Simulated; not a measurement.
# Pt4Ge3As, r2SCAN: a self-consistent calculation at fixed positions

Program: an electronic-structure code (development build), plane waves with its own PAW datasets. The cell is a crystal's, with a point defect. It was generated, and needn't be a real material.

## Input

Lengths are in Å, energies in eV and positions fractional. Keys for the starting density, mixing and convergence are left out.

```yaml
crystal:
  lattice:
    - [5.948981, 0.061089, 0.052606]
    - [0.039491, 3.814603, -0.106996]
    - [0.055964, -0.176078, 6.049269]
  atoms:
    - { symbol: Pt, position: [0.009444, 0.276223, 0.183842] }
    - { symbol: Pt, position: [0.510375, 0.763591, 0.695264] }
    - { symbol: Pt, position: [0.508202, 0.256169, 0.319615] }
    - { symbol: Pt, position: [0.997518, 0.753129, 0.799243] }
    - { symbol: Ge, position: [0.167204, 0.249483, 0.579413] }
    - { symbol: Ge, position: [0.308801, 0.731968, 0.11355] }
    - { symbol: Ge, position: [0.699345, 0.239267, 0.908722] }
    - { symbol: As, position: [0.81366, 0.744264, 0.392118] }
kpoints:
  mp_grid: { grid: [3, 5, 3], shift: [0.0, 0.5, 0.5] }
magnetization:
  spin_polarized: false
scf:
  occupations: { method: fermi_dirac }
  lower_state_search: "off"
hamiltonian:
  pseudopotentials: { kind: paw }
  xc: r2scan
basis:
  ecutwfc: 500
```

## Result

- Free energy: -67923.0546 eV per cell, -8490.3818 eV per atom (its zero depends on the PAW datasets)
- Energy extrapolated to zero smearing: -67923.0208 eV per cell
- Valence electrons: 129
- k-points at the start of the run: 23
- Spin: not polarised

Electrons near each atom are the smooth valence density's integral over a sphere (radii in Å: Pt 1.40, Ge 1.40, As 1.40). The spheres may overlap, only waves up to 11 Å⁻¹ are summed, and the values aren't ionic charges.

| Atom | Electrons |
|---|---|
| Pt 1 | 17.21 |
| Pt 2 | 17.02 |
| Pt 3 | 17.13 |
| Pt 4 | 17.11 |
| Ge 5 | 13.08 |
| Ge 6 | 13.00 |
| Ge 7 | 13.10 |
| As 8 | 14.24 |

Long-wave Fourier components of the smooth valence density, as its integral over the cell times exp(-iG·r), in electrons:

| h k l | d, Å | Re | Im |
|---|---|---|---|
| 0 0 1 | 6.041 | -2.22 | -2.59 |
| 1 0 0 | 5.947 | 2.95 | 2.76 |
| 1 0 1 | 4.279 | 3.39 | 0.77 |
| 1 0 -1 | 4.199 | 7.86 | -0.37 |
| 0 1 0 | 3.809 | -2.15 | 0.66 |
| 0 1 -1 | 3.309 | 19.3 | -5.08 |
| 1 1 0 | 3.239 | -2.77 | 0.35 |
| 1 -1 0 | 3.177 | -1.58 | 2.61 |
| 0 1 1 | 3.142 | -19.8 | 4.32 |
| 0 0 2 | 3.021 | -19.1 | 0.65 |
| 2 0 0 | 2.974 | 16.4 | -3.85 |
| 1 1 -1 | 2.902 | 26.9 | 0.28 |
| 1 -1 1 | 2.881 | -28.7 | 2.55 |
| 1 1 1 | 2.810 | 28.0 | 1.13 |

This state isn't known to be the ground state.
